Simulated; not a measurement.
# F2S2La2Cu2, PBE +U: a self-consistent calculation at fixed positions

Program: an electronic-structure code (development build), plane waves with its own PAW datasets. The cell is a known structure type with other elements put in, at an estimated volume. It was generated, and needn't be a real material.

## Input

Lengths are in Å, energies in eV and positions fractional. Keys for the starting density, mixing and convergence are left out.

```yaml
crystal:
  lattice:
    - [4.05730808, 0.0, 0.0]
    - [0.0, 4.05730808, 0.0]
    - [0.0, 0.0, 8.6475673]
  atoms:
    - { symbol: F, position: [0.25, 0.75, 0.0] }
    - { symbol: F, position: [0.75, 0.25, 0.0] }
    - { symbol: S, position: [0.25, 0.25, 0.661] }
    - { symbol: S, position: [0.75, 0.75, 0.339] }
    - { symbol: La, position: [0.25, 0.25, 0.1478] }
    - { symbol: La, position: [0.75, 0.75, 0.8522] }
    - { symbol: Cu, position: [0.25, 0.75, 0.5] }
    - { symbol: Cu, position: [0.75, 0.25, 0.5] }
kpoints:
  mp_grid: { grid: [5, 5, 2], shift: [0.5, 0.5, 0.5] }
magnetization:
  spin_polarized: true
scf:
  occupations: { method: fermi_dirac }
hamiltonian:
  pseudopotentials: { kind: paw }
  xc: pbe
  hubbard:
    projectors: all-electron-ortho-atomic
    sites:
      - { species: Cu, l: d, u_eff: 2.61 }
      - { species: S, l: p, u_eff: 0.0 }
    v: [{ species: [Cu, S], l: [d, p], v: 0.3, r_cut: 2.953 }]
total_charge: 1
basis:
  ecutwfc: 420
```

## Result

- Free energy: -29191.5789 eV per cell, -3648.9474 eV per atom (its zero depends on the PAW datasets)
- Energy extrapolated to zero smearing: -29191.4647 eV per cell
- Valence electrons: 85
- k-points at the start of the run: 6
- Spin: collinear, with every site's spin moment under 0.01 μB

Electrons near each atom are the smooth valence density's integral over a sphere (radii in Å: F 0.96, S 1.32, La 1.40, Cu 1.40). The spheres may overlap, only waves up to 11 Å⁻¹ are summed, and the values aren't ionic charges.

| Atom | Electrons |
|---|---|
| F 1 | 6.77 |
| F 2 | 6.77 |
| S 3 | 5.29 |
| S 4 | 5.29 |
| La 5 | 8.20 |
| La 6 | 8.20 |
| Cu 7 | 18.39 |
| Cu 8 | 18.39 |

Long-wave Fourier components of the smooth valence density, as its integral over the cell times exp(-iG·r), in electrons:

| h k l | d, Å | Re | Im |
|---|---|---|---|
| 0 0 1 | 8.648 | -17.6 | 0.00 |
| 0 0 2 | 4.324 | 38.1 | 0.00 |
| 0 1 1 | 3.673 | -2.62 | 0.00 |
| 0 1 -1 | 3.673 | 2.62 | 0.00 |
| 1 0 1 | 3.673 | -2.62 | 0.00 |
| 1 0 -1 | 3.673 | 2.62 | 0.00 |
| 0 1 2 | 2.959 | -12.1 | 0.00 |
| 0 1 -2 | 2.959 | 12.1 | 0.00 |
| 1 0 2 | 2.959 | -12.1 | 0.00 |
| 1 0 -2 | 2.959 | 12.1 | 0.00 |
| 0 0 3 | 2.882 | -20.3 | 0.00 |
| 1 1 0 | 2.869 | 26.9 | 0.00 |
| 1 -1 0 | 2.869 | -26.9 | 0.00 |
| 1 1 1 | 2.723 | -19.4 | 0.00 |

This state isn't known to be the ground state.
